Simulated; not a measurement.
# C4O4, r2SCAN: a self-consistent calculation at fixed positions

Program: an electronic-structure code (development build), plane waves with its own PAW datasets. The cell is strained, with displaced atoms. It was generated, and needn't be a real material.

## Input

Lengths are in Å, energies in eV and positions fractional. Keys for the starting density, mixing and convergence are left out.

```yaml
crystal:
  lattice:
    - [5.68922758, -0.00443563, 0.03294605]
    - [-0.00443563, 5.6094855, -0.01446079]
    - [0.03294605, -0.01446079, 5.61423178]
  atoms:
    - { symbol: C, position: [0.9571846, 0.93936221, 0.96356789] }
    - { symbol: C, position: [0.53280298, 0.04927487, 0.45133368] }
    - { symbol: C, position: [0.44111411, 0.54451976, 0.05061952] }
    - { symbol: C, position: [0.0321536, 0.44744675, 0.53954072] }
    - { symbol: O, position: [0.05927309, 0.07223728, 0.06006735] }
    - { symbol: O, position: [0.44436508, 0.90628576, 0.55807881] }
    - { symbol: O, position: [0.58537426, 0.42523274, 0.93948655] }
    - { symbol: O, position: [0.9172894, 0.57110152, 0.44529495] }
kpoints:
  mp_grid: { grid: [3, 3, 3], shift: [0.5, 0.0, 0.0] }
magnetization:
  spin_polarized: false
scf:
  occupations: { method: fermi_dirac, width: 0.095 }
  lower_state_search: "off"
hamiltonian:
  pseudopotentials: { kind: paw }
  xc: r2scan
basis:
  ecutwfc: 500
```

## Result

- Free energy: -3272.8741 eV per cell, -409.1093 eV per atom (its zero depends on the PAW datasets)
- Energy extrapolated to zero smearing: -3272.8741 eV per cell
- Valence electrons: 40
- k-points at the start of the run: 14
- Spin: not polarised

Electrons near each atom are the smooth valence density's integral over a sphere (radii in Å: C 1.06, O 0.95). The spheres may overlap, only waves up to 11 Å⁻¹ are summed, and the values aren't ionic charges.

| Atom | Electrons |
|---|---|
| C 1 | 4.97 |
| C 2 | 4.79 |
| C 3 | 4.23 |
| C 4 | 4.93 |
| O 5 | 6.10 |
| O 6 | 6.03 |
| O 7 | 5.84 |
| O 8 | 6.08 |

Long-wave Fourier components of the smooth valence density, as its integral over the cell times exp(-iG·r), in electrons:

| h k l | d, Å | Re | Im |
|---|---|---|---|
| 1 0 0 | 5.689 | 0.14 | 1.36 |
| 0 0 1 | 5.614 | -0.11 | -0.31 |
| 0 1 0 | 5.609 | -0.46 | 0.56 |
| 1 0 1 | 4.019 | 0.45 | -3.66 |
| 1 -1 0 | 3.997 | -0.23 | -4.20 |
| 1 1 0 | 3.991 | 0.17 | -5.31 |
| 0 1 -1 | 3.978 | 0.74 | -4.84 |
| 1 0 -1 | 3.973 | 1.16 | 3.18 |
| 0 1 1 | 3.958 | 0.15 | -5.53 |
| 1 -1 1 | 3.275 | 21.2 | -1.72 |
| 1 1 1 | 3.260 | 22.2 | 1.84 |
| 1 1 -1 | 3.246 | 21.6 | 0.44 |
| 1 -1 -1 | 3.238 | 21.0 | 0.52 |
| 2 0 0 | 2.845 | 17.1 | 0.54 |

This state isn't known to be the ground state.
